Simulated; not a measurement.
# Br6Be2Rb2, a composed functional: a self-consistent calculation at fixed positions

Program: an electronic-structure code (development build), plane waves with its own PAW datasets. The cell is a known structure type with other elements put in, at an estimated volume. It was generated, and needn't be a real material.

## Input

Lengths are in Å, energies in eV and positions fractional. Keys for the starting density, mixing and convergence are left out.

```yaml
crystal:
  lattice:
    - [3.740241, 6.478286, 0.0]
    - [-3.740241, 6.478286, 0.0]
    - [0.0, 0.0, 6.413813]
  atoms:
    - { symbol: Br, position: [0.1614, 0.6772, 0.2715] }
    - { symbol: Br, position: [0.3228, 0.8386, 0.7715] }
    - { symbol: Br, position: [0.1614, 0.1614, 0.2715] }
    - { symbol: Br, position: [0.8386, 0.3228, 0.7715] }
    - { symbol: Br, position: [0.6772, 0.1614, 0.2715] }
    - { symbol: Br, position: [0.8386, 0.8386, 0.7715] }
    - { symbol: Be, position: [0.0, 0.0, 0.9954] }
    - { symbol: Be, position: [0.0, 0.0, 0.4954] }
    - { symbol: Rb, position: [0.3333, 0.3334, 0.75] }
    - { symbol: Rb, position: [0.6666, 0.6667, 0.25] }
kpoints:
  mp_grid: { grid: [2, 2, 2], shift: [0, 0, 0] }
magnetization:
  spin_polarized: false
scf:
  occupations: { method: fermi_dirac, width: 0.0181 }
hamiltonian:
  pseudopotentials: { kind: paw }
  xc:
    exchange: pbe
    correlation: pbe
    exx: { coeff: 0.178, omega: 0.312 }
basis:
  ecutwfc: 420
```

## Result

The hybrid ran on the mesh above. Its free energy and density were then corrected to a 3×3×3 mesh, by adding the change that a PBE run showed between the two meshes.

- Free energy: -23441.9234 eV per cell, -2344.1923 eV per atom (its zero depends on the PAW datasets)
- Valence electrons: 64
- k-points at the start of the run: 6
- Spin: not polarised

Electrons near each atom are the smooth valence density's integral over a sphere (radii in Å: Br 1.40, Be 1.31, Rb 1.40). The spheres may overlap, only waves up to 11 Å⁻¹ are summed, and the values aren't ionic charges.

| Atom | Electrons |
|---|---|
| Br 1 | 6.07 |
| Br 2 | 6.07 |
| Br 3 | 6.07 |
| Br 4 | 6.07 |
| Br 5 | 6.07 |
| Br 6 | 6.07 |
| Be 7 | 1.19 |
| Be 8 | 1.19 |
| Rb 9 | 7.43 |
| Rb 10 | 7.43 |

Long-wave Fourier components of the smooth valence density, as its integral over the cell times exp(-iG·r), in electrons:

| h k l | d, Å | Re | Im |
|---|---|---|---|
| 0 1 0 | 6.478 | 2.68 | 0.00 |
| 1 0 0 | 6.478 | 2.68 | 0.00 |
| 1 1 0 | 6.478 | 2.68 | 0.00 |
| 0 1 1 | 4.558 | 2.90 | 1.07 |
| 0 1 -1 | 4.558 | -2.90 | 1.07 |
| 1 0 1 | 4.558 | 2.90 | 1.07 |
| 1 0 -1 | 4.558 | -2.90 | 1.07 |
| 1 1 1 | 4.558 | -2.91 | -1.07 |
| 1 1 -1 | 4.558 | 2.91 | -1.07 |
| 1 -1 0 | 3.740 | 3.70 | 0.01 |
| 1 2 0 | 3.740 | 3.70 | 0.00 |
| 2 1 0 | 3.740 | 3.70 | 0.00 |
| 0 2 0 | 3.239 | -13.5 | 0.00 |
| 2 0 0 | 3.239 | -13.5 | 0.00 |

This state isn't known to be the ground state.
